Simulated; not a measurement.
# K2Sb2Al2O7, PBE: a self-consistent calculation at fixed positions

Program: an electronic-structure code (development build), plane waves with its own PAW datasets. The cell is a slab in vacuum. It was generated, and needn't be a real material.

## Input

Lengths are in Å, energies in eV and positions fractional. Keys for the starting density, mixing and convergence are left out.

```yaml
crystal:
  lattice:
    - [5.758684, 0.0, 0.0]
    - [0.041065, -8.315683, 0.0]
    - [0.0, 0.0, 17.653028]
  atoms:
    - { symbol: K, position: [0.044725, 0.596324, 0.166526] }
    - { symbol: K, position: [0.546281, 0.412507, 0.072631] }
    - { symbol: Sb, position: [0.047889, 0.152341, 0.162063] }
    - { symbol: Sb, position: [0.548841, 0.837653, 0.072434] }
    - { symbol: Al, position: [0.560825, 0.213097, 0.257306] }
    - { symbol: Al, position: [0.551075, 0.779854, 0.256718] }
    - { symbol: O, position: [0.807999, 0.293931, 0.211383] }
    - { symbol: O, position: [0.044433, 0.288069, 0.072396] }
    - { symbol: O, position: [0.309638, 0.291921, 0.211684] }
    - { symbol: O, position: [0.789352, 0.714056, 0.021984] }
    - { symbol: O, position: [0.292089, 0.708204, 0.022535] }
    - { symbol: O, position: [0.542338, 0.706234, 0.165133] }
    - { symbol: O, position: [0.554234, 0.000221, 0.258529] }
kpoints:
  mp_grid: { grid: [3, 2, 1], shift: [0.5, 0.0, 0.0] }
magnetization:
  spin_polarized: false
scf:
  occupations: { method: fermi_dirac }
  lower_state_search: "off"
hamiltonian:
  pseudopotentials: { kind: paw }
  xc: pbe
basis:
  ecutwfc: 420
```

## Result

- Free energy: -21090.3773 eV per cell, -1622.3367 eV per atom (its zero depends on the PAW datasets)
- Energy extrapolated to zero smearing: -21090.2307 eV per cell
- Valence electrons: 96
- k-points at the start of the run: 4
- Spin: not polarised

Electrons near each atom are the smooth valence density's integral over a sphere (radii in Å: K 1.40, Sb 1.40, Al 1.40, O 0.95). The spheres may overlap, only waves up to 11 Å⁻¹ are summed, and the values aren't ionic charges.

| Atom | Electrons |
|---|---|
| K 1 | 7.80 |
| K 2 | 7.80 |
| Sb 3 | 13.33 |
| Sb 4 | 13.46 |
| Al 5 | 3.46 |
| Al 6 | 2.83 |
| O 7 | 5.72 |
| O 8 | 5.55 |
| O 9 | 5.68 |
| O 10 | 5.49 |
| O 11 | 5.42 |
| O 12 | 5.76 |
| O 13 | 5.71 |

Long-wave Fourier components of the smooth valence density, as its integral over the cell times exp(-iG·r), in electrons:

| h k l | d, Å | Re | Im |
|---|---|---|---|
| 0 0 1 | 17.653 | 55.9 | -62.9 |
| 0 0 2 | 8.826 | -5.59 | -54.2 |
| 0 1 0 | 8.316 | -0.71 | 0.96 |
| 0 1 1 | 7.523 | -14.3 | 6.89 |
| 0 1 -1 | 7.523 | 4.30 | 11.7 |
| 0 1 2 | 6.053 | -8.63 | 25.1 |
| 0 1 -2 | 6.053 | -4.55 | 17.2 |
| 0 0 3 | 5.884 | -16.2 | -13.2 |
| 1 0 0 | 5.759 | -8.47 | 3.09 |
| 1 0 1 | 5.475 | -3.17 | 4.47 |
| 1 0 -1 | 5.475 | -5.75 | -1.54 |
| 1 0 2 | 4.823 | -5.89 | -0.39 |
| 1 0 -2 | 4.823 | -4.74 | 3.24 |
| 0 1 3 | 4.803 | 13.3 | 22.7 |

This state isn't known to be the ground state.
